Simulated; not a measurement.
# Sm2S2Bi2, a composed functional: a self-consistent calculation at fixed positions

Program: an electronic-structure code (development build), plane waves with its own PAW datasets. The cell is a known structure type with other elements put in, then strained and with its atoms displaced. It was generated, and needn't be a real material.

## Input

Lengths are in Å, energies in eV and positions fractional. Keys for the starting density, mixing and convergence are left out.

```yaml
crystal:
  lattice:
    - [4.33186, 0.017367, -0.027494]
    - [-2.150889, 3.697019, -0.036791]
    - [-0.075795, -2.610057, 10.474108]
  atoms:
    - { symbol: Sm, position: [0.350717, 0.738992, 0.149223] }
    - { symbol: Sm, position: [0.613722, 0.239009, 0.854057] }
    - { symbol: S, position: [0.303961, 0.612061, 0.901624] }
    - { symbol: S, position: [0.711174, 0.407585, 0.08836] }
    - { symbol: Bi, position: [0.122072, 0.252229, 0.344533] }
    - { symbol: Bi, position: [0.89023, 0.758667, 0.647119] }
kpoints:
  mp_grid: { grid: [5, 5, 2], shift: [0.5, 0.5, 0.5] }
magnetization:
  spin_polarized: false
scf:
  occupations: { method: gaussian, width: 0.1634 }
  lower_state_search: "off"
hamiltonian:
  pseudopotentials: { kind: paw }
  xc: { exchange: rpbe, correlation: pbe }
basis:
  ecutwfc: 420
```

## Result

- Free energy: -43140.6131 eV per cell, -7190.1022 eV per atom (its zero depends on the PAW datasets)
- Energy extrapolated to zero smearing: -43140.3423 eV per cell
- Valence electrons: 74
- k-points at the start of the run: 25
- Spin: not polarised

Electrons near each atom are the smooth valence density's integral over a sphere (radii in Å: Sm 1.40, S 1.32, Bi 1.40). The spheres may overlap, only waves up to 11 Å⁻¹ are summed, and the values aren't ionic charges.

| Atom | Electrons |
|---|---|
| Sm 1 | 14.00 |
| Sm 2 | 14.05 |
| S 3 | 5.63 |
| S 4 | 5.69 |
| Bi 5 | 12.78 |
| Bi 6 | 12.74 |

Long-wave Fourier components of the smooth valence density, as its integral over the cell times exp(-iG·r), in electrons:

| h k l | d, Å | Re | Im |
|---|---|---|---|
| 0 0 1 | 10.437 | 11.0 | -0.33 |
| 0 0 2 | 5.218 | -11.1 | 0.00 |
| 1 0 0 | 3.715 | -1.73 | -2.04 |
| 1 -1 0 | 3.699 | -4.67 | -0.75 |
| 0 1 -1 | 3.691 | -3.64 | -2.03 |
| 1 0 -1 | 3.669 | 0.36 | 0.80 |
| 1 -1 1 | 3.628 | 0.22 | -0.12 |
| 0 1 0 | 3.583 | -5.16 | 0.32 |
| 0 0 3 | 3.479 | -2.41 | 1.84 |
| 0 1 -2 | 3.384 | -33.7 | -0.42 |
| 1 -1 -1 | 3.361 | -34.9 | -0.50 |
| 1 0 1 | 3.352 | -34.2 | -1.78 |
| 1 0 -2 | 3.254 | -4.29 | 4.29 |
| 1 -1 2 | 3.207 | -5.57 | -0.85 |

This state isn't known to be the ground state.
